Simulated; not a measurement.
# W, a composed functional: a self-consistent calculation at fixed positions

Program: an electronic-structure code (development build), plane waves with its own PAW datasets. The cell matches entry 9006493 of the Crystallography Open Database, at 1.004 times its volume per atom.

## Input

Lengths are in Å, energies in eV and positions fractional. Keys for the starting density, mixing and convergence are left out.

```yaml
crystal:
  lattice:
    - [-1.59424375, 1.59424375, 1.59424375]
    - [1.59424375, -1.59424375, 1.59424375]
    - [1.59424375, 1.59424375, -1.59424375]
  atoms:
    - { symbol: W, position: [0.0, 0.0, 0.0] }
kpoints:
  mp_grid: { grid: [8, 8, 8], shift: [0.5, 0.5, 0.5] }
magnetization:
  spin_polarized: false
scf:
  occupations: { method: cold, width: 0.0183 }
  lower_state_search: "off"
hamiltonian:
  pseudopotentials: { kind: paw }
  xc: { exchange: rpbe, correlation: lda }
basis:
  ecutwfc: 420
```

## Result

- Free energy: -10483.3138 eV per cell, -10483.3138 eV per atom (its zero depends on the PAW datasets)
- Energy extrapolated to zero smearing: -10483.3137 eV per cell
- Valence electrons: 14
- k-points at the start of the run: 26
- Spin: not polarised

Electrons near each atom are the smooth valence density's integral over a sphere (radii in Å: W 1.40). The spheres may overlap, only waves up to 11 Å⁻¹ are summed, and the values aren't ionic charges.

| Atom | Electrons |
|---|---|
| W 1 | 12.65 |

Long-wave Fourier components of the smooth valence density, as its integral over the cell times exp(-iG·r), in electrons:

| h k l | d, Å | Re | Im |
|---|---|---|---|
| 0 0 1 | 2.255 | 4.87 | 0.00 |
| 0 1 0 | 2.255 | 4.87 | 0.00 |
| 0 1 -1 | 2.255 | 4.87 | 0.00 |
| 1 0 0 | 2.255 | 4.87 | 0.00 |
| 1 0 -1 | 2.255 | 4.87 | 0.00 |
| 1 -1 0 | 2.255 | 4.87 | 0.00 |
| 1 -1 -1 | 1.594 | 2.18 | 0.00 |
| 1 1 -1 | 1.594 | 2.18 | 0.00 |
| 1 -1 1 | 1.594 | 2.18 | 0.00 |
| 0 1 1 | 1.302 | 1.04 | 0.00 |
| 0 1 -2 | 1.302 | 1.04 | 0.00 |
| 0 2 -1 | 1.302 | 1.04 | 0.00 |
| 1 0 1 | 1.302 | 1.04 | 0.00 |
| 1 0 -2 | 1.302 | 1.04 | 0.00 |

This state isn't known to be the ground state.
